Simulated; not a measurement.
# SrTl, r2SCANh: a self-consistent calculation at fixed positions

Program: an electronic-structure code (development build), plane waves with its own PAW datasets. The cell is strained, with displaced atoms. It was generated, and needn't be a real material.

## Input

Lengths are in Å, energies in eV and positions fractional. Keys for the starting density, mixing and convergence are left out.

```yaml
crystal:
  lattice:
    - [4.105866, -0.011902, 0.127056]
    - [-0.011902, 3.985116, -0.074159]
    - [0.127056, -0.074159, 3.96995]
  atoms:
    - { symbol: Sr, position: [0.03278, 0.964178, 0.97065] }
    - { symbol: Tl, position: [0.557304, 0.533855, 0.506844] }
kpoints:
  mp_grid: { grid: [3, 3, 3], shift: [0, 0, 0] }
magnetization:
  spin_polarized: false
scf:
  occupations: { method: gaussian, width: 0.0364 }
hamiltonian:
  pseudopotentials: { kind: paw }
  xc: r2scanh
basis:
  ecutwfc: 500
```

## Result

The hybrid ran on the mesh above. Its free energy and density were then corrected to a 5×5×5 mesh, by adding the change that an r2SCAN run showed between the two meshes.

- Free energy: -15013.4221 eV per cell, -7506.7110 eV per atom (its zero depends on the PAW datasets)
- Valence electrons: 23
- k-points at the start of the run: 14
- Spin: not polarised

Electrons near each atom are the smooth valence density's integral over a sphere (radii in Å: Sr 1.40, Tl 1.40). The spheres may overlap, only waves up to 11 Å⁻¹ are summed, and the values aren't ionic charges.

| Atom | Electrons |
|---|---|
| Sr 1 | 8.03 |
| Tl 2 | 11.36 |

Long-wave Fourier components of the smooth valence density, as its integral over the cell times exp(-iG·r), in electrons:

| h k l | d, Å | Re | Im |
|---|---|---|---|
| 1 0 0 | 4.100 | -2.46 | 1.94 |
| 0 1 0 | 3.983 | -2.83 | 3.25 |
| 0 0 1 | 3.962 | -3.02 | 1.50 |
| 1 0 1 | 2.943 | 10.7 | -2.76 |
| 1 -1 0 | 2.863 | 10.3 | -2.74 |
| 0 1 -1 | 2.862 | 10.8 | -0.94 |
| 1 1 0 | 2.851 | 9.75 | -3.45 |
| 1 0 -1 | 2.764 | 9.76 | -3.51 |
| 0 1 1 | 2.758 | 9.84 | 0.05 |
| 1 -1 1 | 2.402 | -1.65 | 0.11 |
| 1 1 1 | 2.333 | -0.75 | 3.52 |
| 1 1 -1 | 2.296 | -0.94 | 1.89 |
| 1 -1 -1 | 2.247 | -2.05 | -1.31 |
| 2 0 0 | 2.050 | 5.24 | -3.61 |

This state isn't known to be the ground state.
